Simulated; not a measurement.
# BaO3TbCl2B2N2H10, a composed functional: a self-consistent calculation at fixed positions

Program: an electronic-structure code (development build), plane waves with its own PAW datasets. The cell is a stack of two films. It was generated, and needn't be a real material.

## Input

Lengths are in Å, energies in eV and positions fractional. Keys for the starting density, mixing and convergence are left out.

```yaml
crystal:
  lattice:
    - [4.377828, -0.038026, 0.011308]
    - [0.31265, -4.375432, 0.009318]
    - [0.035175, -0.026879, 13.547975]
  atoms:
    - { symbol: Ba, position: [0.426867, 0.67839, 0.076957] }
    - { symbol: O, position: [0.924516, 0.682888, 0.230606] }
    - { symbol: O, position: [0.421448, 0.191161, 0.22822] }
    - { symbol: O, position: [0.927544, 0.179986, 0.076537] }
    - { symbol: Tb, position: [0.924476, 0.184171, 0.228014] }
    - { symbol: Cl, position: [0.142862, 0.527465, 0.69797] }
    - { symbol: Cl, position: [0.446185, 0.214366, 0.381517] }
    - { symbol: B, position: [0.938573, 0.72316, 0.583363] }
    - { symbol: B, position: [0.641628, 0.006572, 0.899708] }
    - { symbol: "N", position: [0.693994, 0.979175, 0.632041] }
    - { symbol: "N", position: [0.900067, 0.760924, 0.947372] }
    - { symbol: H, position: [0.111718, 0.834272, 0.543766] }
    - { symbol: H, position: [0.47575, 0.904381, 0.857558] }
    - { symbol: H, position: [0.830623, 0.553819, 0.545187] }
    - { symbol: H, position: [0.77074, 0.176201, 0.858581] }
    - { symbol: H, position: [0.583949, 0.079691, 0.571688] }
    - { symbol: H, position: [0.005719, 0.660443, 0.887783] }
    - { symbol: H, position: [0.527731, 0.874701, 0.672938] }
    - { symbol: H, position: [0.045288, 0.862511, 0.360358] }
    - { symbol: H, position: [0.778398, 0.122949, 0.675063] }
    - { symbol: H, position: [0.805195, 0.62435, 0.358841] }
kpoints:
  mp_grid: { grid: [4, 4, 2], shift: [0.0, 0.5, 0.0] }
magnetization:
  spin_polarized: false
scf:
  occupations: { method: fermi_dirac }
  lower_state_search: "off"
hamiltonian:
  pseudopotentials: { kind: paw }
  xc: { exchange: { rpbe: 0.54, b88: 0.46 }, correlation: lda }
basis:
  ecutwfc: 420
```

## Result

- Free energy: -21269.0239 eV per cell, -1012.8107 eV per atom (its zero depends on the PAW datasets)
- Energy extrapolated to zero smearing: -21268.7355 eV per cell
- Valence electrons: 87
- k-points at the start of the run: 16
- Spin: not polarised

Electrons near each atom are the smooth valence density's integral over a sphere (radii in Å: Ba 1.40, O 0.95, Tb 1.40, Cl 1.28, B 1.15, N 1.02, H 0.66). The spheres may overlap, only waves up to 11 Å⁻¹ are summed, and the values aren't ionic charges.

| Atom | Electrons |
|---|---|
| Ba 1 | 7.37 |
| O 2 | 5.60 |
| O 3 | 5.62 |
| O 4 | 5.58 |
| Tb 5 | 17.25 |
| Cl 6 | 6.33 |
| Cl 7 | 6.13 |
| B 8 | 3.81 |
| B 9 | 3.44 |
| N 10 | 5.62 |
| N 11 | 5.01 |
| H 12 | 0.93 |
| H 13 | 0.92 |
| H 14 | 0.95 |
| H 15 | 0.87 |
| H 16 | 0.93 |
| H 17 | 0.97 |
| H 18 | 0.91 |
| H 19 | 0.51 |
| H 20 | 1.08 |
| H 21 | 0.45 |

Long-wave Fourier components of the smooth valence density, as its integral over the cell times exp(-iG·r), in electrons:

| h k l | d, Å | Re | Im |
|---|---|---|---|
| 0 0 1 | 13.548 | 8.69 | -23.6 |
| 0 0 2 | 6.774 | -18.0 | -16.4 |
| 0 0 3 | 4.516 | 3.42 | 17.8 |
| 0 1 0 | 4.372 | 9.35 | -8.03 |
| 1 0 0 | 4.364 | 15.0 | 12.0 |
| 0 1 1 | 4.166 | -18.4 | -2.79 |
| 1 0 1 | 4.160 | 7.88 | -4.70 |
| 0 1 -1 | 4.156 | 19.5 | 7.15 |
| 1 0 -1 | 4.148 | 2.09 | 10.4 |
| 0 1 2 | 3.680 | -2.28 | 15.3 |
| 1 0 2 | 3.677 | -7.10 | -8.16 |
| 0 1 -2 | 3.667 | -1.37 | 15.2 |
| 1 0 -2 | 3.660 | -11.9 | 6.01 |
| 0 0 4 | 3.387 | 5.04 | 9.59 |

This state isn't known to be the ground state.
